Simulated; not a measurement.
# Se4Mn2, r2SCAN with spin-orbit coupling: a self-consistent calculation at fixed positions

Program: an electronic-structure code (development build), plane waves with its own PAW datasets. The cell is a known structure type with other elements put in, then strained and with its atoms displaced. It was generated, and needn't be a real material.

## Input

Lengths are in Å, energies in eV and positions fractional. Keys for the starting density, mixing and convergence are left out.

```yaml
crystal:
  lattice:
    - [3.834096, 0.004363, 0.0022]
    - [0.004363, 3.813535, 0.01587]
    - [0.004488, 0.032379, 7.73143]
  atoms:
    - { symbol: Se, position: [0.976222, 0.006915, 0.985026] }
    - { symbol: Se, position: [0.408012, 0.505414, 0.035449] }
    - { symbol: Se, position: [0.473875, 0.001018, 0.570476] }
    - { symbol: Se, position: [0.982741, 0.523594, 0.413756] }
    - { symbol: Mn, position: [0.423382, 0.932297, 0.284203] }
    - { symbol: Mn, position: [0.045194, 0.469827, 0.707322] }
kpoints:
  mp_grid: { grid: [5, 5, 3], shift: [0.5, 0.0, 0.0] }
magnetization:
  noncollinear: true
  spin_orbit: true
scf:
  occupations: { method: cold, width: 0.0226 }
hamiltonian:
  pseudopotentials: { kind: paw_fr }
  xc: r2scan
basis:
  ecutwfc: 500
```

## Result

- Free energy: -29700.3780 eV per cell, -4950.0630 eV per atom (its zero depends on the PAW datasets)
- Energy extrapolated to zero smearing: -29700.3782 eV per cell
- Valence electrons: 94
- k-points at the start of the run: 38
- Spin: spinor wavefunctions, with every site's spin moment under 0.01 μB

Electrons near each atom are the smooth valence density's integral over a sphere (radii in Å: Se 1.40, Mn 1.40). The spheres may overlap, only waves up to 11 Å⁻¹ are summed, and the values aren't ionic charges.

| Atom | Electrons |
|---|---|
| Se 1 | 14.99 |
| Se 2 | 15.02 |
| Se 3 | 15.10 |
| Se 4 | 15.10 |
| Mn 5 | 14.44 |
| Mn 6 | 14.22 |

Long-wave Fourier components of the smooth valence density, as its integral over the cell times exp(-iG·r), in electrons:

| h k l | d, Å | Re | Im |
|---|---|---|---|
| 0 0 1 | 7.731 | -3.66 | -3.38 |
| 0 0 2 | 3.866 | 16.2 | -2.78 |
| 1 0 0 | 3.834 | 2.80 | -14.4 |
| 0 1 0 | 3.813 | -0.71 | 4.29 |
| 1 0 1 | 3.437 | -0.46 | 10.4 |
| 1 0 -1 | 3.433 | 3.80 | -14.1 |
| 0 1 1 | 3.431 | 7.98 | -7.74 |
| 0 1 -1 | 3.409 | -7.35 | 3.80 |
| 0 1 2 | 2.726 | -1.10 | -3.35 |
| 1 0 2 | 2.724 | -4.04 | 16.2 |
| 1 0 -2 | 2.721 | 4.82 | -11.2 |
| 1 1 0 | 2.707 | -17.0 | -1.67 |
| 0 1 -2 | 2.704 | 6.44 | 0.19 |
| 1 -1 0 | 2.701 | -19.9 | 7.42 |

A later search on this cell and these settings reached a state 803 meV per atom lower, so the state above isn't the ground state.
